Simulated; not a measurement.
# Cd4P16InSb, r2SCAN: a self-consistent calculation at fixed positions

Program: an electronic-structure code (development build), plane waves with its own PAW datasets. The cell is a stack of two films. It was generated, and needn't be a real material.

## Input

Lengths are in Å, energies in eV and positions fractional. Keys for the starting density, mixing and convergence are left out.

```yaml
crystal:
  lattice:
    - [6.997835, 0.065828, 0.017707]
    - [0.474701, 5.038854, -0.075125]
    - [0.036622, -0.227886, 14.628463]
  atoms:
    - { symbol: Cd, position: [0.834306, 0.963901, 0.395919] }
    - { symbol: Cd, position: [0.840577, 0.939483, 0.802773] }
    - { symbol: Cd, position: [0.378701, 0.931755, 0.182723] }
    - { symbol: Cd, position: [0.373951, 0.915931, 0.584082] }
    - { symbol: P, position: [0.624592, 0.203614, 0.095057] }
    - { symbol: P, position: [0.604154, 0.218929, 0.502019] }
    - { symbol: P, position: [0.587243, 0.668207, 0.320174] }
    - { symbol: P, position: [0.625831, 0.686593, 0.712991] }
    - { symbol: P, position: [0.126247, 0.692418, 0.27865] }
    - { symbol: P, position: [0.116062, 0.731988, 0.685282] }
    - { symbol: P, position: [0.164942, 0.152797, 0.081578] }
    - { symbol: P, position: [0.116675, 0.211204, 0.480511] }
    - { symbol: P, position: [0.25987, 0.330659, 0.353028] }
    - { symbol: P, position: [0.289986, 0.333471, 0.747237] }
    - { symbol: P, position: [0.954729, 0.524926, 0.128463] }
    - { symbol: P, position: [0.972435, 0.550274, 0.548304] }
    - { symbol: P, position: [0.47943, 0.595887, 0.023816] }
    - { symbol: P, position: [0.464422, 0.504152, 0.453792] }
    - { symbol: P, position: [0.763644, 0.342477, 0.198161] }
    - { symbol: P, position: [0.77431, 0.329713, 0.636971] }
    - { symbol: In, position: [0.484715, 0.753924, 0.910118] }
    - { symbol: Sb, position: [0.726937, 0.314113, 0.918359] }
kpoints:
  mp_grid: { grid: [3, 4, 2], shift: [0.5, 0.5, 0.0] }
magnetization:
  spin_polarized: false
scf:
  occupations: { method: fermi_dirac }
  lower_state_search: "off"
hamiltonian:
  pseudopotentials: { kind: paw }
  xc: r2scan
basis:
  ecutwfc: 500
```

## Result

- Free energy: -57314.9521 eV per cell, -2605.2251 eV per atom (its zero depends on the PAW datasets)
- Energy extrapolated to zero smearing: -57314.7898 eV per cell
- Valence electrons: 188
- k-points at the start of the run: 12
- Spin: not polarised

Electrons near each atom are the smooth valence density's integral over a sphere (radii in Å: Cd 1.40, P 1.39, In 1.40, Sb 1.40). The spheres may overlap, only waves up to 11 Å⁻¹ are summed, and the values aren't ionic charges.

| Atom | Electrons |
|---|---|
| Cd 1 | 18.72 |
| Cd 2 | 18.84 |
| Cd 3 | 18.84 |
| Cd 4 | 18.73 |
| P 5 | 4.81 |
| P 6 | 5.19 |
| P 7 | 4.35 |
| P 8 | 4.44 |
| P 9 | 4.32 |
| P 10 | 4.33 |
| P 11 | 4.30 |
| P 12 | 4.75 |
| P 13 | 4.63 |
| P 14 | 4.00 |
| P 15 | 4.62 |
| P 16 | 4.66 |
| P 17 | 5.40 |
| P 18 | 5.20 |
| P 19 | 5.12 |
| P 20 | 4.52 |
| In 21 | 12.05 |
| Sb 22 | 13.16 |

Long-wave Fourier components of the smooth valence density, as the integral over the cell of the density times exp(-iG·r), in electrons:

| h k l | d, Å | Re | Im |
|---|---|---|---|
| 0 0 1 | 14.623 | -7.62 | 2.94 |
| 0 0 2 | 7.312 | -0.71 | 6.15 |
| 1 0 0 | 6.961 | -22.2 | 16.4 |
| 1 0 1 | 6.305 | -26.1 | 12.1 |
| 1 0 -1 | 6.265 | 4.54 | 7.75 |
| 1 0 2 | 5.062 | -53.4 | 15.4 |
| 0 1 0 | 5.032 | 38.2 | 16.8 |
| 1 0 -2 | 5.021 | 31.2 | -14.9 |
| 0 0 3 | 4.874 | -21.5 | 6.83 |
| 0 1 -1 | 4.804 | -8.26 | -3.02 |
| 0 1 1 | 4.714 | -17.8 | -6.41 |
| 1 1 0 | 4.294 | 10.8 | -13.1 |
| 0 1 -2 | 4.206 | -11.9 | -13.5 |
| 1 1 -1 | 4.144 | 15.1 | -20.4 |

This state isn't known to be the ground state.
